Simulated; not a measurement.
# Ni2Hg4, r2SCAN: a self-consistent calculation at fixed positions

Program: an electronic-structure code (development build), plane waves with its own PAW datasets. The cell is disordered. It was generated, and needn't be a real material.

## Input

Lengths are in Å, energies in eV and positions fractional. Keys for the starting density, mixing and convergence are left out.

```yaml
crystal:
  lattice:
    - [5.342532, -0.415596, 0.813856]
    - [-0.131643, 5.009578, -0.218341]
    - [-0.060098, -0.398071, 4.794122]
  atoms:
    - { symbol: Ni, position: [0.909227, 0.536623, 0.072801] }
    - { symbol: Ni, position: [0.496523, 0.821775, 0.769754] }
    - { symbol: Hg, position: [0.116074, 0.070411, 0.116126] }
    - { symbol: Hg, position: [0.403414, 0.556862, 0.250405] }
    - { symbol: Hg, position: [0.703048, 0.299189, 0.558053] }
    - { symbol: Hg, position: [0.004221, 0.799708, 0.595923] }
kpoints:
  mp_grid: { grid: [4, 4, 4], shift: [0.5, 0.0, 0.0] }
magnetization:
  spin_polarized: false
scf:
  occupations: { method: fermi_dirac }
  lower_state_search: "off"
hamiltonian:
  pseudopotentials: { kind: paw }
  xc: r2scan
basis:
  ecutwfc: 500
```

## Result

- Free energy: -66999.3816 eV per cell, -11166.5636 eV per atom (its zero depends on the PAW datasets)
- Energy extrapolated to zero smearing: -66999.3301 eV per cell
- Valence electrons: 116
- k-points at the start of the run: 32
- Spin: not polarised

Electrons near each atom are the smooth valence density's integral over a sphere (radii in Å: Ni 1.38, Hg 1.40). The spheres may overlap, only waves up to 11 Å⁻¹ are summed, and the values aren't ionic charges.

| Atom | Electrons |
|---|---|
| Ni 1 | 17.33 |
| Ni 2 | 17.25 |
| Hg 3 | 18.66 |
| Hg 4 | 18.65 |
| Hg 5 | 18.59 |
| Hg 6 | 18.70 |

Long-wave Fourier components of the smooth valence density, as its integral over the cell times exp(-iG·r), in electrons:

| h k l | d, Å | Re | Im |
|---|---|---|---|
| 1 0 0 | 5.341 | 8.14 | 3.27 |
| 0 1 0 | 4.955 | -9.16 | 16.8 |
| 0 0 1 | 4.731 | -0.26 | -3.33 |
| 1 -1 0 | 3.813 | -2.73 | -12.0 |
| 1 0 1 | 3.799 | -6.21 | -21.8 |
| 0 1 -1 | 3.631 | 11.6 | -16.9 |
| 1 1 0 | 3.475 | 17.7 | -14.5 |
| 1 0 -1 | 3.330 | 23.5 | -2.79 |
| 1 -1 1 | 3.271 | 8.52 | -12.8 |
| 0 1 1 | 3.245 | -15.2 | 19.1 |
| 1 1 1 | 2.811 | -23.3 | -30.5 |
| 1 1 -1 | 2.791 | -22.0 | -14.5 |
| 1 -1 -1 | 2.738 | 5.29 | 23.1 |
| 2 0 0 | 2.670 | 25.2 | 4.71 |

This state isn't known to be the ground state.
